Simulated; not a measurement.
# Os2Sb4, r2SCAN +U: a self-consistent calculation at fixed positions

Program: an electronic-structure code (development build), plane waves with its own PAW datasets. The cell is a known structure type with other elements put in, then strained and with its atoms displaced. It was generated, and needn't be a real material.

## Input

Lengths are in Å, energies in eV and positions fractional. Keys for the starting density, mixing and convergence are left out.

```yaml
crystal:
  lattice:
    - [-0.120234, 5.254292, -0.03009]
    - [-0.057856, -2.654909, 4.554882]
    - [4.461165, 2.522614, -0.126207]
  atoms:
    - { symbol: Os, position: [0.977516, 0.936998, 0.009094] }
    - { symbol: Os, position: [0.263556, 0.536614, 0.445902] }
    - { symbol: Sb, position: [0.728883, 0.979786, 0.640882] }
    - { symbol: Sb, position: [0.24606, 0.02697, 0.402128] }
    - { symbol: Sb, position: [0.551578, 0.498918, 0.814153] }
    - { symbol: Sb, position: [0.864618, 0.474391, 0.200262] }
kpoints:
  mp_grid: { grid: [4, 4, 4], shift: [0.5, 0.5, 0.0] }
magnetization:
  spin_polarized: false
scf:
  occupations: { method: fermi_dirac }
  lower_state_search: "off"
hamiltonian:
  pseudopotentials: { kind: paw }
  xc: r2scan
  hubbard:
    projectors: all-electron-ortho-atomic
    sites: [{ species: Os, l: d, u: 3.85, j: 0.51 }]
basis:
  ecutwfc: 500
```

## Result

- Free energy: -48775.1641 eV per cell, -8129.1940 eV per atom (its zero depends on the PAW datasets)
- Energy extrapolated to zero smearing: -48775.0991 eV per cell
- Valence electrons: 92
- k-points at the start of the run: 32
- Spin: not polarised

Electrons near each atom are the smooth valence density's integral over a sphere (radii in Å: Os 1.40, Sb 1.40). The spheres may overlap, only waves up to 11 Å⁻¹ are summed, and the values aren't ionic charges.

| Atom | Electrons |
|---|---|
| Os 1 | 15.11 |
| Os 2 | 15.09 |
| Sb 3 | 13.71 |
| Sb 4 | 13.76 |
| Sb 5 | 13.46 |
| Sb 6 | 13.41 |

Eigenvalues of the Hubbard occupation matrices (for one spin):

- Os 1 5d: 0.67 0.71 0.75 0.80 0.88
- Os 2 5d: 0.64 0.70 0.76 0.84 0.86

Long-wave Fourier components of the smooth valence density, as its integral over the cell times exp(-iG·r), in electrons:

| h k l | d, Å | Re | Im |
|---|---|---|---|
| 0 1 0 | 4.535 | -0.70 | 5.25 |
| 0 0 1 | 4.513 | -7.95 | -2.94 |
| 1 0 0 | 4.149 | 6.37 | 1.54 |
| 1 -1 0 | 4.102 | 13.7 | -1.63 |
| 1 -1 1 | 4.054 | -1.52 | 0.51 |
| 1 0 1 | 3.938 | -2.44 | 0.67 |
| 0 1 -1 | 3.284 | 0.54 | -3.02 |
| 0 1 1 | 3.121 | -4.00 | 6.35 |
| 2 -1 1 | 2.625 | -2.96 | -10.0 |
| 1 0 -1 | 2.583 | 17.1 | 25.3 |
| 1 1 0 | 2.549 | 9.03 | 2.10 |
| 1 -2 1 | 2.544 | -11.5 | -9.82 |
| 1 -1 -1 | 2.530 | 18.2 | -21.3 |
| 1 -2 0 | 2.516 | 11.6 | -4.74 |

This state isn't known to be the ground state.
